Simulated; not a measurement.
# C2OH6, HSE06: a self-consistent calculation at fixed positions

Program: an electronic-structure code (development build), plane waves with its own PAW datasets. The system is an isolated atom, molecule or cluster in a periodic box.

## Input

Lengths are in Å, energies in eV and positions fractional. Keys for the starting density, mixing and convergence are left out.

```yaml
crystal:
  lattice:
    - [10.11765, 0.0, 0.0]
    - [0.0, 9.565625, 0.0]
    - [0.0, 0.0, 9.796596]
  atoms:
    - { symbol: C, position: [0.448031266, 0.456287155, 0.427337449] }
    - { symbol: C, position: [0.546182207, 0.476316596, 0.540836663] }
    - { symbol: O, position: [0.540234594, 0.621456072, 0.586702467] }
    - { symbol: H, position: [0.351904195, 0.428667907, 0.474912119] }
    - { symbol: H, position: [0.480331814, 0.372212352, 0.363436825] }
    - { symbol: H, position: [0.434952031, 0.553096733, 0.371922237] }
    - { symbol: H, position: [0.52923413, 0.410122022, 0.622105039] }
    - { symbol: H, position: [0.648095805, 0.462239395, 0.500443721] }
    - { symbol: H, position: [0.456889904, 0.627787648, 0.636563175] }
kpoints:
  mp_grid: { grid: [1, 1, 1], shift: [0, 0, 0] }
magnetization:
  spin_polarized: false
scf:
  occupations: { method: cold, width: 0.0431 }
hamiltonian:
  pseudopotentials: { kind: paw }
  xc: hse06
basis:
  ecutwfc: 420
```

## Result

- Free energy: -1165.1220 eV per cell, -129.4580 eV per atom (its zero depends on the PAW datasets)
- Valence electrons: 20
- k-points at the start of the run: 1
- Spin: not polarised

Electrons near each atom are the smooth valence density's integral over a sphere (radii in Å: C 1.06, O 0.95, H 0.66). The spheres may overlap, only waves up to 11 Å⁻¹ are summed, and the values aren't ionic charges.

| Atom | Electrons |
|---|---|
| C 1 | 4.70 |
| C 2 | 4.78 |
| O 3 | 5.94 |
| H 4 | 0.86 |
| H 5 | 0.90 |
| H 6 | 0.89 |
| H 7 | 0.97 |
| H 8 | 0.87 |
| H 9 | 1.04 |

Long-wave Fourier components of the smooth valence density, as its integral over the cell times exp(-iG·r), in electrons:

| h k l | d, Å | Re | Im |
|---|---|---|---|
| 1 0 0 | 10.118 | -17.8 | 0.88 |
| 0 0 1 | 9.797 | -16.6 | 2.11 |
| 0 1 0 | 9.566 | -16.4 | 1.72 |
| 1 0 1 | 7.038 | 12.6 | -2.96 |
| 1 0 -1 | 7.038 | 16.7 | 1.21 |
| 1 1 0 | 6.951 | 13.3 | -2.42 |
| 1 -1 0 | 6.951 | 15.6 | 1.26 |
| 0 1 1 | 6.844 | 10.9 | -2.53 |
| 0 1 -1 | 6.844 | 16.5 | -0.07 |
| 1 1 1 | 5.669 | -6.75 | 3.13 |
| 1 1 -1 | 5.669 | -15.4 | 0.99 |
| 1 -1 1 | 5.669 | -14.0 | 0.60 |
| 1 -1 -1 | 5.669 | -12.1 | -2.26 |
| 2 0 0 | 5.059 | 12.5 | -1.64 |

This state isn't known to be the ground state.
